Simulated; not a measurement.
# N5C3, a composed functional: a self-consistent calculation at fixed positions

Program: an electronic-structure code (development build), plane waves with its own PAW datasets. The cell is a known structure type with other elements put in, at an estimated volume. It was generated, and needn't be a real material.

## Input

Lengths are in Å, energies in eV and positions fractional. Keys for the starting density, mixing and convergence are left out.

```yaml
crystal:
  lattice:
    - [0.0, 2.292231, 0.0]
    - [0.0, 0.0, 3.859947]
    - [5.645709, 1.146116, -1.929973]
  atoms:
    - { symbol: "N", position: [0.1047, 0.9721, 0.7906] }
    - { symbol: "N", position: [0.8953, 0.1815, 0.2094] }
    - { symbol: "N", position: [0.5, 0.515, 0.0] }
    - { symbol: C, position: [0.6809, 0.7771, 0.6382] }
    - { symbol: C, position: [0.3191, 0.1389, 0.3618] }
    - { symbol: C, position: [0.0, 0.311, 0.0] }
    - { symbol: "N", position: [0.7735, 0.9455, 0.453] }
    - { symbol: "N", position: [0.2265, 0.4925, 0.547] }
kpoints:
  mp_grid: { grid: [8, 5, 3], shift: [0.0, 0.5, 0.5] }
magnetization:
  spin_polarized: false
scf:
  occupations: { method: fermi_dirac, width: 0.0646 }
  lower_state_search: "off"
hamiltonian:
  pseudopotentials: { kind: paw }
  xc: { exchange: r2scan, correlation: pbe }
basis:
  ecutwfc: 500
```

## Result

- Free energy: -2665.4743 eV per cell, -333.1843 eV per atom (its zero depends on the PAW datasets)
- Energy extrapolated to zero smearing: -2665.4531 eV per cell
- Valence electrons: 37
- k-points at the start of the run: 61
- Spin: not polarised

Electrons near each atom are the smooth valence density's integral over a sphere (radii in Å: N 1.02, C 1.06). The spheres may overlap, only waves up to 11 Å⁻¹ are summed, and the values aren't ionic charges.

| Atom | Electrons |
|---|---|
| N 1 | 5.43 |
| N 2 | 5.43 |
| N 3 | 5.43 |
| C 4 | 5.02 |
| C 5 | 5.02 |
| C 6 | 5.22 |
| N 7 | 5.38 |
| N 8 | 5.38 |

Long-wave Fourier components of the smooth valence density, as its integral over the cell times exp(-iG·r), in electrons:

| h k l | d, Å | Re | Im |
|---|---|---|---|
| 0 0 1 | 5.646 | -2.67 | 0.00 |
| 0 1 0 | 3.652 | 2.31 | -3.00 |
| 0 1 -1 | 3.652 | 2.31 | -3.00 |
| 0 0 2 | 2.823 | 4.24 | 0.00 |
| 0 1 1 | 2.695 | -8.73 | -3.70 |
| 0 1 -2 | 2.695 | -8.73 | -3.70 |
| 1 0 0 | 2.246 | 2.44 | 0.00 |
| 1 0 1 | 2.246 | 2.44 | 0.00 |
| 1 1 0 | 1.971 | 2.39 | 0.31 |
| 1 -1 1 | 1.971 | 2.39 | -0.31 |
| 1 0 2 | 1.958 | -2.24 | 0.00 |
| 1 0 -1 | 1.958 | -2.23 | 0.00 |
| 0 1 2 | 1.949 | -4.74 | 4.07 |
| 0 1 -3 | 1.949 | -4.74 | 4.07 |

This state isn't known to be the ground state.
